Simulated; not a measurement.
# BiP2Cl2, r2SCAN: a self-consistent calculation at fixed positions

Program: an electronic-structure code (development build), plane waves with its own PAW datasets. The cell is a known structure type with other elements put in, then strained and with its atoms displaced. It was generated, and needn't be a real material.

## Input

Lengths are in Å, energies in eV and positions fractional. Keys for the starting density, mixing and convergence are left out.

```yaml
crystal:
  lattice:
    - [4.400813, 4.379969, 0.002229]
    - [4.401372, -4.380528, -0.00046]
    - [-0.000885, -0.001345, -4.375367]
  atoms:
    - { symbol: Bi, position: [0.983478, 0.020695, 0.994228] }
    - { symbol: P, position: [0.234525, 0.732471, 0.976879] }
    - { symbol: P, position: [0.745252, 0.289398, 0.96506] }
    - { symbol: Cl, position: [0.2466, 0.27906, 0.480906] }
    - { symbol: Cl, position: [0.77009, 0.722722, 0.515696] }
kpoints:
  mp_grid: { grid: [3, 3, 4], shift: [0.5, 0.5, 0.5] }
magnetization:
  spin_polarized: false
scf:
  occupations: { method: fermi_dirac, width: 0.0117 }
  lower_state_search: "off"
hamiltonian:
  pseudopotentials: { kind: paw }
  xc: r2scan
basis:
  ecutwfc: 500
```

## Result

- Free energy: -16091.8875 eV per cell, -3218.3775 eV per atom (its zero depends on the PAW datasets)
- Energy extrapolated to zero smearing: -16091.8860 eV per cell
- Valence electrons: 39
- k-points at the start of the run: 18
- Spin: not polarised

Electrons near each atom are the smooth valence density's integral over a sphere (radii in Å: Bi 1.40, P 1.39, Cl 1.28). The spheres may overlap, only waves up to 11 Å⁻¹ are summed, and the values aren't ionic charges.

| Atom | Electrons |
|---|---|
| Bi 1 | 12.95 |
| P 2 | 3.97 |
| P 3 | 4.19 |
| Cl 4 | 6.09 |
| Cl 5 | 6.09 |

Long-wave Fourier components of the smooth valence density, as its integral over the cell times exp(-iG·r), in electrons:

| h k l | d, Å | Re | Im |
|---|---|---|---|
| 0 1 0 | 6.210 | 8.83 | -1.56 |
| 1 0 0 | 6.209 | 13.5 | 1.29 |
| 1 1 0 | 4.401 | 6.09 | 0.28 |
| 1 -1 0 | 4.380 | 14.3 | 1.21 |
| 0 0 1 | 4.375 | 6.05 | 1.32 |
| 1 0 -1 | 3.578 | 9.92 | 0.61 |
| 0 1 1 | 3.577 | 9.19 | -0.91 |
| 0 1 -1 | 3.576 | 10.7 | -1.42 |
| 1 0 1 | 3.575 | 7.60 | 1.40 |
| 0 2 0 | 3.105 | -2.46 | -1.54 |
| 2 0 0 | 3.104 | -2.76 | 2.00 |
| 1 1 -1 | 3.103 | 18.7 | -1.64 |
| 1 1 1 | 3.102 | 19.0 | 0.33 |
| 1 -1 -1 | 3.096 | -2.81 | 2.16 |

This state isn't known to be the ground state.
